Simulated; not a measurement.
# Sb2Mo2, a composed functional: a self-consistent calculation at fixed positions

Program: an electronic-structure code (development build), plane waves with its own PAW datasets. The cell is a known structure type with other elements put in, at an estimated volume. It was generated, and needn't be a real material.

## Input

Lengths are in Å, energies in eV and positions fractional. Keys for the starting density, mixing and convergence are left out.

```yaml
crystal:
  lattice:
    - [2.10932142, 3.6534463, 0.0]
    - [-2.10932142, 3.6534463, 0.0]
    - [0.0, 0.0, 5.92448588]
  atoms:
    - { symbol: Sb, position: [0.3333, 0.3334, 0.25] }
    - { symbol: Sb, position: [0.6666, 0.6667, 0.75] }
    - { symbol: Mo, position: [0.0, 0.0, 0.0] }
    - { symbol: Mo, position: [0.0, 0.0, 0.5] }
kpoints:
  mp_grid: { grid: [5, 5, 3], shift: [0.0, 0.0, 0.5] }
magnetization:
  spin_polarized: false
scf:
  occupations: { method: fermi_dirac }
  lower_state_search: "off"
hamiltonian:
  pseudopotentials: { kind: paw }
  xc: { exchange: { pbe: 0.26, rpbe: 0.74 }, correlation: pbe }
basis:
  ecutwfc: 420
```

## Result

- Free energy: -22902.6796 eV per cell, -5725.6699 eV per atom (its zero depends on the PAW datasets)
- Energy extrapolated to zero smearing: -22902.5968 eV per cell
- Valence electrons: 58
- k-points at the start of the run: 18
- Spin: not polarised

Electrons near each atom are the smooth valence density's integral over a sphere (radii in Å: Sb 1.40, Mo 1.40). The spheres may overlap, only waves up to 11 Å⁻¹ are summed, and the values aren't ionic charges.

| Atom | Electrons |
|---|---|
| Sb 1 | 13.22 |
| Sb 2 | 13.22 |
| Mo 3 | 12.52 |
| Mo 4 | 12.52 |

Long-wave Fourier components of the smooth valence density, as its integral over the cell times exp(-iG·r), in electrons:

| h k l | d, Å | Re | Im |
|---|---|---|---|
| 0 1 0 | 3.654 | 8.15 | 0.00 |
| 1 0 0 | 3.654 | 8.15 | 0.00 |
| 1 1 0 | 3.653 | 8.15 | 0.00 |
| 0 1 1 | 3.110 | -15.7 | 0.00 |
| 0 1 -1 | 3.110 | 15.7 | 0.00 |
| 1 0 1 | 3.110 | -15.7 | 0.00 |
| 1 0 -1 | 3.110 | 15.7 | 0.00 |
| 1 1 1 | 3.110 | 15.7 | 0.00 |
| 1 1 -1 | 3.110 | -15.7 | 0.00 |
| 0 0 2 | 2.962 | -2.47 | 0.00 |
| 0 1 2 | 2.301 | 17.8 | 0.00 |
| 0 1 -2 | 2.301 | 17.8 | 0.00 |
| 1 0 2 | 2.301 | 17.8 | 0.00 |
| 1 0 -2 | 2.301 | 17.8 | 0.00 |

This state isn't known to be the ground state.
